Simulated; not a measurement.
# ErFe, r2SCAN: a self-consistent calculation at fixed positions

Program: an electronic-structure code (development build), plane waves with its own PAW datasets. The cell is a known structure type with other elements put in, then strained and with its atoms displaced. It was generated, and needn't be a real material.

## Input

Lengths are in Å, energies in eV and positions fractional. Keys for the starting density, mixing and convergence are left out.

```yaml
crystal:
  lattice:
    - [0.012924, 2.875083, 3.10415]
    - [3.020279, 0.040011, 3.077064]
    - [2.937582, 2.765299, 0.122708]
  atoms:
    - { symbol: Er, position: [0.978026, 0.021012, 0.002731] }
    - { symbol: Fe, position: [0.525668, 0.481758, 0.498461] }
kpoints:
  mp_grid: { grid: [5, 5, 6], shift: [0.0, 0.5, 0.5] }
magnetization:
  spin_polarized: false
scf:
  occupations: { method: fermi_dirac }
  lower_state_search: standard
hamiltonian:
  pseudopotentials: { kind: paw }
  xc: r2scan
basis:
  ecutwfc: 500
```

## Result

- Free energy: -16579.5845 eV per cell, -8289.7923 eV per atom (its zero depends on the PAW datasets)
- Energy extrapolated to zero smearing: -16579.3627 eV per cell
- Valence electrons: 38
- k-points at the start of the run: 75
- Spin: not polarised

Electrons near each atom are the smooth valence density's integral over a sphere (radii in Å: Er 1.40, Fe 1.40). The spheres may overlap, only waves up to 11 Å⁻¹ are summed, and the values aren't ionic charges.

| Atom | Electrons |
|---|---|
| Er 1 | 19.95 |
| Fe 2 | 15.35 |

Long-wave Fourier components of the smooth valence density, as its integral over the cell times exp(-iG·r), in electrons:

| h k l | d, Å | Re | Im |
|---|---|---|---|
| 1 1 1 | 3.445 | 3.42 | 0.29 |
| 1 0 0 | 3.433 | 3.41 | 4.17 |
| 0 1 0 | 3.384 | 3.31 | -3.47 |
| 0 0 1 | 3.261 | 3.27 | -0.38 |
| 1 1 0 | 3.025 | 26.1 | -0.45 |
| 0 1 1 | 2.971 | 25.5 | -0.71 |
| 1 0 1 | 2.797 | 24.5 | -0.01 |
| 1 2 1 | 2.155 | 20.1 | -0.88 |
| 2 1 1 | 2.109 | 19.5 | -0.37 |
| 1 0 -1 | 2.086 | 19.3 | 0.16 |
| 1 -1 0 | 2.063 | 18.6 | 0.46 |
| 1 1 2 | 2.011 | 18.8 | -0.53 |
| 0 1 -1 | 2.002 | 18.7 | -0.29 |
| 2 2 1 | 1.847 | 1.56 | 0.60 |

This state isn't known to be the ground state.
